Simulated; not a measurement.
# Sc6Ru2C8, a composed functional: a self-consistent calculation at fixed positions

Program: an electronic-structure code (development build), plane waves with its own PAW datasets. The cell is disordered. It was generated, and needn't be a real material.

## Input

Lengths are in Å, energies in eV and positions fractional. Keys for the starting density, mixing and convergence are left out.

```yaml
crystal:
  lattice:
    - [6.363962, -0.661587, 0.283599]
    - [-0.118975, 4.985474, 0.288171]
    - [-0.276392, 1.295842, 6.344861]
  atoms:
    - { symbol: Sc, position: [0.426528, 0.919222, 0.160807] }
    - { symbol: Sc, position: [0.13874, 0.790146, 0.506108] }
    - { symbol: Sc, position: [0.527237, 0.82461, 0.717031] }
    - { symbol: Sc, position: [0.719587, 0.371071, 0.96303] }
    - { symbol: Sc, position: [0.89421, 0.210284, 0.608419] }
    - { symbol: Sc, position: [0.251229, 0.364502, 0.334701] }
    - { symbol: Ru, position: [0.302461, 0.316432, 0.832951] }
    - { symbol: Ru, position: [0.01162, 0.874007, 0.090937] }
    - { symbol: C, position: [0.730771, 0.65933, 0.253397] }
    - { symbol: C, position: [0.79591, 0.637115, 0.58936] }
    - { symbol: C, position: [0.21333, 0.731248, 0.892989] }
    - { symbol: C, position: [0.842684, 0.079601, 0.269651] }
    - { symbol: C, position: [0.057219, 0.313039, 0.049484] }
    - { symbol: C, position: [0.583561, 0.385943, 0.63496] }
    - { symbol: C, position: [0.958127, 0.734565, 0.81081] }
    - { symbol: C, position: [0.588517, 0.290223, 0.299161] }
kpoints:
  mp_grid: { grid: [3, 4, 3], shift: [0.0, 0.0, 0.0] }
magnetization:
  spin_polarized: false
scf:
  occupations: { method: fermi_dirac }
  lower_state_search: "off"
hamiltonian:
  pseudopotentials: { kind: paw }
  xc: { exchange: { rpw86: 0.84, slater: 0.16 }, correlation: vwn5 }
basis:
  ecutwfc: 420
```

## Result

- Free energy: -26897.5464 eV per cell, -1681.0967 eV per atom (its zero depends on the PAW datasets)
- Energy extrapolated to zero smearing: -26897.3645 eV per cell
- Valence electrons: 130
- k-points at the start of the run: 19
- Spin: not polarised

Electrons near each atom are the smooth valence density's integral over a sphere (radii in Å: Sc 1.40, Ru 1.40, C 1.06). The spheres may overlap, only waves up to 11 Å⁻¹ are summed, and the values aren't ionic charges.

| Atom | Electrons |
|---|---|
| Sc 1 | 9.91 |
| Sc 2 | 10.04 |
| Sc 3 | 9.86 |
| Sc 4 | 10.13 |
| Sc 5 | 9.88 |
| Sc 6 | 9.88 |
| Ru 7 | 15.33 |
| Ru 8 | 15.60 |
| C 9 | 3.53 |
| C 10 | 3.82 |
| C 11 | 3.78 |
| C 12 | 3.57 |
| C 13 | 3.77 |
| C 14 | 3.77 |
| C 15 | 3.88 |
| C 16 | 3.58 |

Long-wave Fourier components of the smooth valence density, as its integral over the cell times exp(-iG·r), in electrons:

| h k l | d, Å | Re | Im |
|---|---|---|---|
| 1 0 0 | 6.354 | 7.40 | -8.94 |
| 0 0 1 | 6.263 | 10.1 | 4.70 |
| 0 1 0 | 4.791 | 1.63 | -1.69 |
| 1 0 1 | 4.489 | -1.01 | -8.11 |
| 1 0 -1 | 4.433 | 1.78 | 3.96 |
| 0 1 1 | 4.387 | 7.64 | -11.1 |
| 1 -1 0 | 4.074 | 5.18 | -7.65 |
| 1 -1 -1 | 3.800 | 8.90 | -10.6 |
| 1 1 0 | 3.617 | 7.02 | 5.06 |
| 1 1 1 | 3.446 | 2.35 | -0.93 |
| 0 1 -1 | 3.407 | -1.31 | 7.98 |
| 2 0 0 | 3.177 | -1.40 | 2.66 |
| 0 0 2 | 3.132 | -4.50 | -7.34 |
| 1 -1 1 | 3.128 | -0.75 | -8.61 |

This state isn't known to be the ground state.
